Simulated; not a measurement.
# Mn3Sr3O6, r2SCAN: a self-consistent calculation at fixed positions

Program: an electronic-structure code (development build), plane waves with its own PAW datasets. The cell is a known structure type with other elements put in, at an estimated volume. It was generated, and needn't be a real material.

## Input

Lengths are in Å, energies in eV and positions fractional. Keys for the starting density, mixing and convergence are left out.

```yaml
crystal:
  lattice:
    - [3.572404, 0.0, 0.0]
    - [-1.786202, 3.093797, 0.0]
    - [0.0, 0.0, 17.698908]
  atoms:
    - { symbol: Mn, position: [0.375, 0.0, 0.6667] }
    - { symbol: Mn, position: [0.0, 0.375, 0.33337] }
    - { symbol: Mn, position: [0.625, 0.625, 3.0e-05] }
    - { symbol: Sr, position: [0.371, 0.0, 0.1667] }
    - { symbol: Sr, position: [0.0, 0.371, 0.83337] }
    - { symbol: Sr, position: [0.629, 0.629, 0.50003] }
    - { symbol: O, position: [0.631, 0.628, 0.103] }
    - { symbol: O, position: [0.372, 0.003, 0.76967] }
    - { symbol: O, position: [0.997, 0.369, 0.43633] }
    - { symbol: O, position: [0.628, 0.631, 0.897] }
    - { symbol: O, position: [0.003, 0.372, 0.23033] }
    - { symbol: O, position: [0.369, 0.997, 0.56367] }
kpoints:
  mp_grid: { grid: [6, 6, 1], shift: [0.0, 0.0, 0.5] }
magnetization:
  spin_polarized: false
scf:
  occupations: { method: cold, width: 0.0155 }
  lower_state_search: "off"
hamiltonian:
  pseudopotentials: { kind: paw }
  xc: r2scan
basis:
  ecutwfc: 500
```

## Result

- Free energy: -25789.3426 eV per cell, -2149.1119 eV per atom (its zero depends on the PAW datasets)
- Energy extrapolated to zero smearing: -25789.3427 eV per cell
- Valence electrons: 111
- k-points at the start of the run: 8
- Spin: not polarised

Electrons near each atom are the smooth valence density's integral over a sphere (radii in Å: Mn 1.40, Sr 1.40, O 0.95). The spheres may overlap, only waves up to 11 Å⁻¹ are summed, and the values aren't ionic charges.

| Atom | Electrons |
|---|---|
| Mn 1 | 14.75 |
| Mn 2 | 14.75 |
| Mn 3 | 14.75 |
| Sr 4 | 8.38 |
| Sr 5 | 8.38 |
| Sr 6 | 8.38 |
| O 7 | 5.74 |
| O 8 | 5.74 |
| O 9 | 5.74 |
| O 10 | 5.74 |
| O 11 | 5.74 |
| O 12 | 5.74 |

Long-wave Fourier components of the smooth valence density, as its integral over the cell times exp(-iG·r), in electrons:

| h k l | d, Å | Re | Im |
|---|---|---|---|
| 0 0 3 | 5.900 | 4.21 | -0.01 |
| 1 0 0 | 3.094 | -9.62 | 0.00 |
| 1 -1 0 | 3.094 | -9.62 | 0.00 |
| 0 1 0 | 3.094 | -9.62 | 0.00 |
| 1 0 1 | 3.048 | -3.09 | -5.35 |
| 1 0 -1 | 3.048 | -18.8 | 32.6 |
| 1 -1 1 | 3.048 | 37.6 | 0.00 |
| 1 -1 -1 | 3.048 | 6.18 | 0.00 |
| 0 1 1 | 3.048 | -18.8 | 32.6 |
| 0 1 -1 | 3.048 | -3.09 | -5.36 |
| 0 0 6 | 2.950 | 24.9 | -0.06 |
| 0 1 2 | 2.921 | -3.81 | -6.60 |
| 0 1 -2 | 2.921 | -25.1 | 43.4 |
| 1 0 2 | 2.921 | -25.0 | 43.4 |

This state isn't known to be the ground state.
